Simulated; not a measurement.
# ClBi, LC-ωPBE: a self-consistent calculation at fixed positions

Program: an electronic-structure code (development build), plane waves with its own PAW datasets. The cell is a known structure type with other elements put in, then strained and with its atoms displaced. It was generated, and needn't be a real material.

## Input

Lengths are in Å, energies in eV and positions fractional. Keys for the starting density, mixing and convergence are left out.

```yaml
crystal:
  lattice:
    - [-0.00028, 3.07665, 3.049898]
    - [3.266812, -0.071157, 3.120776]
    - [3.242396, 3.123112, -0.046742]
  atoms:
    - { symbol: Cl, position: [0.982073, 0.028726, 0.987683] }
    - { symbol: Bi, position: [0.508908, 0.479527, 0.510349] }
kpoints:
  mp_grid: { grid: [3, 3, 3], shift: [0, 0, 0] }
magnetization:
  spin_polarized: false
scf:
  occupations: { method: gaussian, width: 0.0781 }
hamiltonian:
  pseudopotentials: { kind: paw }
  xc: lc_wpbe
basis:
  ecutwfc: 420
```

## Result

The hybrid ran on the mesh above. Its free energy and density were then corrected to a 5×5×5 mesh, by adding the change that a PBE run showed between the two meshes.

- Free energy: -13464.8627 eV per cell, -6732.4313 eV per atom (its zero depends on the PAW datasets)
- Valence electrons: 22
- k-points at the start of the run: 14
- Spin: not polarised

Electrons near each atom are the smooth valence density's integral over a sphere (radii in Å: Cl 1.28, Bi 1.40). The spheres may overlap, only waves up to 11 Å⁻¹ are summed, and the values aren't ionic charges.

| Atom | Electrons |
|---|---|
| Cl 1 | 6.13 |
| Bi 2 | 12.48 |

Long-wave Fourier components of the smooth valence density, as its integral over the cell times exp(-iG·r), in electrons:

| h k l | d, Å | Re | Im |
|---|---|---|---|
| 0 1 0 | 3.719 | -5.02 | -2.00 |
| 0 0 1 | 3.682 | -4.95 | 0.94 |
| 1 0 0 | 3.606 | -4.93 | 0.99 |
| 1 1 1 | 3.606 | -4.83 | -0.02 |
| 0 1 1 | 3.255 | 12.2 | 0.13 |
| 1 0 1 | 3.134 | 11.7 | -0.28 |
| 1 1 0 | 3.107 | 11.7 | 0.34 |
| 1 -1 0 | 2.266 | 7.34 | -0.42 |
| 1 2 1 | 2.256 | 7.32 | 0.40 |
| 0 1 -1 | 2.249 | 7.26 | 0.53 |
| 1 1 2 | 2.249 | 7.31 | -0.14 |
| 1 0 -1 | 2.239 | 7.35 | 0.12 |
| 2 1 1 | 2.166 | 6.87 | -0.03 |
| 0 2 1 | 1.962 | -3.00 | -1.19 |

This state isn't known to be the ground state.
